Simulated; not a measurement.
# F12Cd2Ti2, PBE: a self-consistent calculation at fixed positions

Program: an electronic-structure code (development build), plane waves with its own PAW datasets. The cell matches entry 1527894 of the Crystallography Open Database, at 1.013 times its volume per atom.

## Input

Lengths are in Å, energies in eV and positions fractional. Keys for the starting density, mixing and convergence are left out.

```yaml
crystal:
  lattice:
    - [2.69129102, -1.55381888, 9.49985562]
    - [-2.69129102, 1.55381888, 4.74992781]
    - [2.69129102, 4.66145664, 0.0]
  atoms:
    - { symbol: F, position: [0.2125, 0.785, 0.1725] }
    - { symbol: F, position: [0.7125, 0.785, 0.6725] }
    - { symbol: F, position: [0.4125, 0.385, 0.6275] }
    - { symbol: F, position: [0.9125, 0.385, 0.1275] }
    - { symbol: F, position: [0.085, 0.04, 0.7] }
    - { symbol: F, position: [0.585, 0.04, 0.2] }
    - { symbol: F, position: [0.2875, 0.215, 0.3275] }
    - { symbol: F, position: [0.7875, 0.215, 0.8275] }
    - { symbol: F, position: [0.0875, 0.615, 0.8725] }
    - { symbol: F, position: [0.5875, 0.615, 0.3725] }
    - { symbol: F, position: [0.415, 0.96, 0.8] }
    - { symbol: F, position: [0.915, 0.96, 0.3] }
    - { symbol: Cd, position: [0.0, 0.0, 0.0] }
    - { symbol: Cd, position: [0.5, 0.0, 0.5] }
    - { symbol: Ti, position: [0.0, 0.5, 0.5] }
    - { symbol: Ti, position: [0.5, 0.5, 0.0] }
kpoints:
  mp_grid: { grid: [3, 4, 4], shift: [0.0, 0.0, 0.0] }
magnetization:
  spin_polarized: true
scf:
  occupations: { method: fermi_dirac }
hamiltonian:
  pseudopotentials: { kind: paw }
  xc: pbe
basis:
  ecutwfc: 420
```

## Result

- Free energy: -31199.9794 eV per cell, -1949.9987 eV per atom (its zero depends on the PAW datasets)
- Energy extrapolated to zero smearing: -31199.8223 eV per cell
- Valence electrons: 148
- k-points at the start of the run: 26
- Spin: collinear
- Total spin moment of the cell: about 0.1 μB

Electrons near each atom are the smooth valence density's integral over a sphere (radii in Å: F 0.96, Cd 1.40, Ti 1.40). The spheres may overlap, only waves up to 11 Å⁻¹ are summed, and the values aren't ionic charges. The spin moments are the program's own, from other spheres that don't overlap.

| Atom | Electrons | Spin moment, μB |
|---|---|---|
| F 1 | 6.69 | -0.10 |
| F 2 | 6.69 | -0.10 |
| F 3 | 6.69 | -0.10 |
| F 4 | 6.69 | -0.10 |
| F 5 | 6.69 | -0.10 |
| F 6 | 6.69 | -0.10 |
| F 7 | 6.69 | -0.10 |
| F 8 | 6.69 | -0.10 |
| F 9 | 6.69 | -0.10 |
| F 10 | 6.69 | -0.10 |
| F 11 | 6.69 | -0.10 |
| F 12 | 6.69 | -0.10 |
| Cd 13 | 20.20 | -0.28 |
| Cd 14 | 20.20 | -0.28 |
| Ti 15 | 9.98 | 0.83 |
| Ti 16 | 9.98 | 0.83 |

Long-wave Fourier components of the smooth valence density, as its integral over the cell times exp(-iG·r), in electrons:

| h k l | d, Å | Re | Im |
|---|---|---|---|
| 2 1 0 | 4.750 | 34.0 | 0.00 |
| 1 0 -1 | 4.430 | 25.7 | 0.00 |
| 0 1 0 | 4.430 | 25.7 | 0.00 |
| 1 0 1 | 4.430 | 25.7 | 0.00 |
| 1 1 1 | 3.901 | 48.1 | 0.00 |
| 1 1 -1 | 3.901 | 48.1 | 0.00 |
| 2 0 0 | 3.901 | 48.1 | 0.00 |
| 3 1 -1 | 2.830 | 42.9 | 0.00 |
| 2 2 0 | 2.830 | 42.9 | 0.00 |
| 3 1 1 | 2.830 | 42.9 | 0.00 |
| 0 0 2 | 2.691 | 9.06 | 0.00 |
| 1 -1 -1 | 2.691 | 9.06 | 0.00 |
| 1 -1 1 | 2.691 | 9.06 | 0.00 |
| 3 2 1 | 2.432 | 2.79 | 0.00 |

This state isn't known to be the ground state.
